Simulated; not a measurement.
# Nb2Pb6Li2, a composed functional: a self-consistent calculation at fixed positions

Program: an electronic-structure code (development build), plane waves with its own PAW datasets. The cell is a known structure type with other elements put in, at an estimated volume. It was generated, and needn't be a real material.

## Input

Lengths are in Å, energies in eV and positions fractional. Keys for the starting density, mixing and convergence are left out.

```yaml
crystal:
  lattice:
    - [3.4260641, 5.93410774, 0.0]
    - [-3.4260641, 5.93410774, 0.0]
    - [0.0, -3.95607216, 6.14926347]
  atoms:
    - { symbol: Nb, position: [4.0e-05, 4.0e-05, 0.00012] }
    - { symbol: Nb, position: [0.50004, 0.50004, 0.50012] }
    - { symbol: Pb, position: [0.1119, 0.35882, 0.1917] }
    - { symbol: Pb, position: [0.72098, 0.1119, 0.1917] }
    - { symbol: Pb, position: [0.35882, 0.72098, 0.1917] }
    - { symbol: Pb, position: [0.22098, 0.85882, 0.6917] }
    - { symbol: Pb, position: [0.85882, 0.6119, 0.6917] }
    - { symbol: Pb, position: [0.6119, 0.22098, 0.6917] }
    - { symbol: Li, position: [0.2804, 0.2804, 0.8412] }
    - { symbol: Li, position: [0.7804, 0.7804, 0.3412] }
kpoints:
  mp_grid: { grid: [3, 3, 3], shift: [0.0, 0.0, 0.5] }
magnetization:
  spin_polarized: false
scf:
  occupations: { method: fermi_dirac }
  lower_state_search: "off"
hamiltonian:
  pseudopotentials: { kind: paw }
  xc: { exchange: pbe, correlation: lyp }
basis:
  ecutwfc: 420
```

## Result

- Free energy: -80847.9206 eV per cell, -8084.7921 eV per atom (its zero depends on the PAW datasets)
- Energy extrapolated to zero smearing: -80847.8085 eV per cell
- Valence electrons: 116
- k-points at the start of the run: 6
- Spin: not polarised

Electrons near each atom are the smooth valence density's integral over a sphere (radii in Å: Nb 1.40, Pb 1.40, Li 1.40). The spheres may overlap, only waves up to 11 Å⁻¹ are summed, and the values aren't ionic charges.

| Atom | Electrons |
|---|---|
| Nb 1 | 11.82 |
| Nb 2 | 11.82 |
| Pb 3 | 12.27 |
| Pb 4 | 12.27 |
| Pb 5 | 12.27 |
| Pb 6 | 12.27 |
| Pb 7 | 12.27 |
| Pb 8 | 12.27 |
| Li 9 | 2.70 |
| Li 10 | 2.70 |

Long-wave Fourier components of the smooth valence density, as its integral over the cell times exp(-iG·r), in electrons:

| h k l | d, Å | Re | Im |
|---|---|---|---|
| 0 1 -1 | 4.990 | 24.5 | -6.12 |
| 1 1 0 | 4.990 | 24.5 | 6.12 |
| 1 0 -1 | 4.990 | 24.5 | -6.12 |
| 0 1 1 | 3.642 | 11.8 | -4.82 |
| 1 0 1 | 3.642 | 11.8 | -4.82 |
| 1 1 -2 | 3.642 | 11.8 | 4.82 |
| 1 2 -1 | 3.426 | -4.30 | 0.00 |
| 1 -1 0 | 3.426 | -4.30 | 0.00 |
| 2 1 -1 | 3.426 | -4.30 | 0.00 |
| 0 0 2 | 3.075 | -21.8 | -27.4 |
| 1 2 0 | 2.993 | 33.3 | 12.8 |
| 1 2 -2 | 2.993 | -33.3 | 12.8 |
| 1 -1 1 | 2.993 | 33.3 | 12.8 |
| 1 -1 -1 | 2.993 | -33.3 | 12.8 |

This state isn't known to be the ground state.
